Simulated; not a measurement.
# F8H2K4, a composed functional: a self-consistent calculation at fixed positions

Program: an electronic-structure code (development build), plane waves with its own PAW datasets. The cell is a known structure type with other elements put in, at an estimated volume, with no exact symmetry. It was generated, and needn't be a real material.

## Input

Lengths are in Å, energies in eV and positions fractional. Keys for the starting density, mixing and convergence are left out.

```yaml
crystal:
  lattice:
    - [0.00912572, 6.11928135, -0.05867128]
    - [6.2639849, -3.05038001, -0.03437612]
    - [3.41853439, 0.07027049, -7.14228316]
  atoms:
    - { symbol: F, position: [0.29477, 0.64619, 0.619282] }
    - { symbol: F, position: [0.649932, 0.355726, 0.35937] }
    - { symbol: H, position: [0.171655, 0.339447, 0.770157] }
    - { symbol: H, position: [0.822193, 0.620521, 0.216346] }
    - { symbol: F, position: [0.114159, 0.16555, 0.639829] }
    - { symbol: F, position: [0.901814, 0.814741, 0.370253] }
    - { symbol: F, position: [0.407416, 0.30932, 0.901326] }
    - { symbol: F, position: [0.127665, 0.750757, 0.049468] }
    - { symbol: F, position: [0.654851, 0.691257, 0.114157] }
    - { symbol: F, position: [0.889006, 0.239595, 0.977919] }
    - { symbol: K, position: [0.805818, 0.680599, 0.726157] }
    - { symbol: K, position: [0.162121, 0.303147, 0.261316] }
    - { symbol: K, position: [0.544462, 0.020077, 0.783317] }
    - { symbol: K, position: [0.461426, 0.972897, 0.250238] }
kpoints:
  mp_grid: { grid: [4, 3, 3], shift: [0.5, 0.5, 0.5] }
magnetization:
  spin_polarized: false
scf:
  occupations: { method: gaussian, width: 0.167 }
  lower_state_search: "off"
hamiltonian:
  pseudopotentials: { kind: paw }
  xc: { exchange: r2scan, correlation: pbesol }
basis:
  ecutwfc: 500
```

## Result

- Free energy: -12704.6894 eV per cell, -907.4778 eV per atom (its zero depends on the PAW datasets)
- Energy extrapolated to zero smearing: -12704.5185 eV per cell
- Valence electrons: 94
- k-points at the start of the run: 18
- Spin: not polarised

Electrons near each atom are the smooth valence density's integral over a sphere (radii in Å: F 0.96, H 0.66, K 1.40). The spheres may overlap, only waves up to 11 Å⁻¹ are summed, and the values aren't ionic charges.

| Atom | Electrons |
|---|---|
| F 1 | 6.59 |
| F 2 | 6.60 |
| H 3 | 0.26 |
| H 4 | 0.35 |
| F 5 | 6.60 |
| F 6 | 6.58 |
| F 7 | 6.60 |
| F 8 | 6.59 |
| F 9 | 6.59 |
| F 10 | 6.57 |
| K 11 | 7.83 |
| K 12 | 7.80 |
| K 13 | 7.79 |
| K 14 | 7.80 |

Long-wave Fourier components of the smooth valence density, as its integral over the cell times exp(-iG·r), in electrons:

| h k l | d, Å | Re | Im |
|---|---|---|---|
| 0 0 1 | 7.106 | 5.79 | -2.22 |
| 0 1 1 | 5.838 | 2.00 | -1.77 |
| 0 1 0 | 5.627 | 1.46 | 0.36 |
| 1 -1 0 | 5.388 | 5.40 | -3.07 |
| 1 0 0 | 5.363 | -1.79 | 0.61 |
| 1 0 1 | 4.840 | 0.69 | 1.30 |
| 1 -1 -1 | 4.763 | -1.33 | 0.46 |
| 1 -1 1 | 3.940 | -9.01 | 0.54 |
| 1 0 -1 | 3.879 | -6.48 | 2.75 |
| 0 1 2 | 3.872 | 10.7 | 2.72 |
| 0 1 -1 | 3.690 | -2.17 | -2.76 |
| 0 0 2 | 3.553 | -11.9 | -0.71 |
| 1 1 1 | 3.448 | -4.65 | -0.35 |
| 1 -2 -1 | 3.432 | -8.57 | -3.02 |

This state isn't known to be the ground state.
